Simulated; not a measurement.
# I2Ir2Br2, a composed functional: a self-consistent calculation at fixed positions

Program: an electronic-structure code (development build), plane waves with its own PAW datasets. The cell is a known structure type with other elements put in, at an estimated volume. It was generated, and needn't be a real material.

## Input

Lengths are in Å, energies in eV and positions fractional. Keys for the starting density, mixing and convergence are left out.

```yaml
crystal:
  lattice:
    - [4.133697, 0.0, 0.0]
    - [0.0, 3.686535, 0.0]
    - [0.0, 0.0, 8.829921]
  atoms:
    - { symbol: I, position: [0.0, 0.5, 0.113] }
    - { symbol: I, position: [0.5, 0.0, 0.887] }
    - { symbol: Ir, position: [0.0, 0.0, 0.98] }
    - { symbol: Ir, position: [0.5, 0.5, 0.02] }
    - { symbol: Br, position: [0.0, 0.0, 0.336] }
    - { symbol: Br, position: [0.5, 0.5, 0.664] }
kpoints:
  mp_grid: { grid: [4, 5, 2], shift: [0.0, 0.0, 0.0] }
magnetization:
  spin_polarized: false
scf:
  occupations: { method: cold, width: 0.0338 }
  lower_state_search: "off"
hamiltonian:
  pseudopotentials: { kind: paw }
  xc: { exchange: rpbe, correlation: none }
basis:
  ecutwfc: 420
```

## Result

- Free energy: -43986.8643 eV per cell, -7331.1441 eV per atom (its zero depends on the PAW datasets)
- Energy extrapolated to zero smearing: -43986.8640 eV per cell
- Valence electrons: 82
- k-points at the start of the run: 18
- Spin: not polarised

Electrons near each atom are the smooth valence density's integral over a sphere (radii in Å: I 1.40, Ir 1.40, Br 1.40). The spheres may overlap, only waves up to 11 Å⁻¹ are summed, and the values aren't ionic charges.

| Atom | Electrons |
|---|---|
| I 1 | 16.77 |
| I 2 | 16.77 |
| Ir 3 | 17.78 |
| Ir 4 | 17.78 |
| Br 5 | 6.18 |
| Br 6 | 6.18 |

Long-wave Fourier components of the smooth valence density, as its integral over the cell times exp(-iG·r), in electrons:

| h k l | d, Å | Re | Im |
|---|---|---|---|
| 0 0 1 | 8.830 | 48.7 | 0.00 |
| 0 0 2 | 4.415 | 25.0 | 0.00 |
| 1 0 1 | 3.744 | 0.00 | -19.2 |
| 1 0 -1 | 3.744 | 0.00 | 19.2 |
| 0 1 1 | 3.402 | 0.00 | 11.1 |
| 0 1 -1 | 3.402 | 0.00 | -11.1 |
| 1 0 2 | 3.018 | 0.00 | -9.91 |
| 1 0 -2 | 3.018 | 0.00 | 9.91 |
| 0 0 3 | 2.943 | 13.6 | 0.00 |
| 0 1 2 | 2.830 | 0.00 | 28.1 |
| 0 1 -2 | 2.830 | 0.00 | -28.1 |
| 1 1 0 | 2.751 | 4.70 | 0.00 |
| 1 -1 0 | 2.751 | 4.70 | 0.00 |
| 1 1 1 | 2.627 | 1.76 | 0.00 |

This state isn't known to be the ground state.
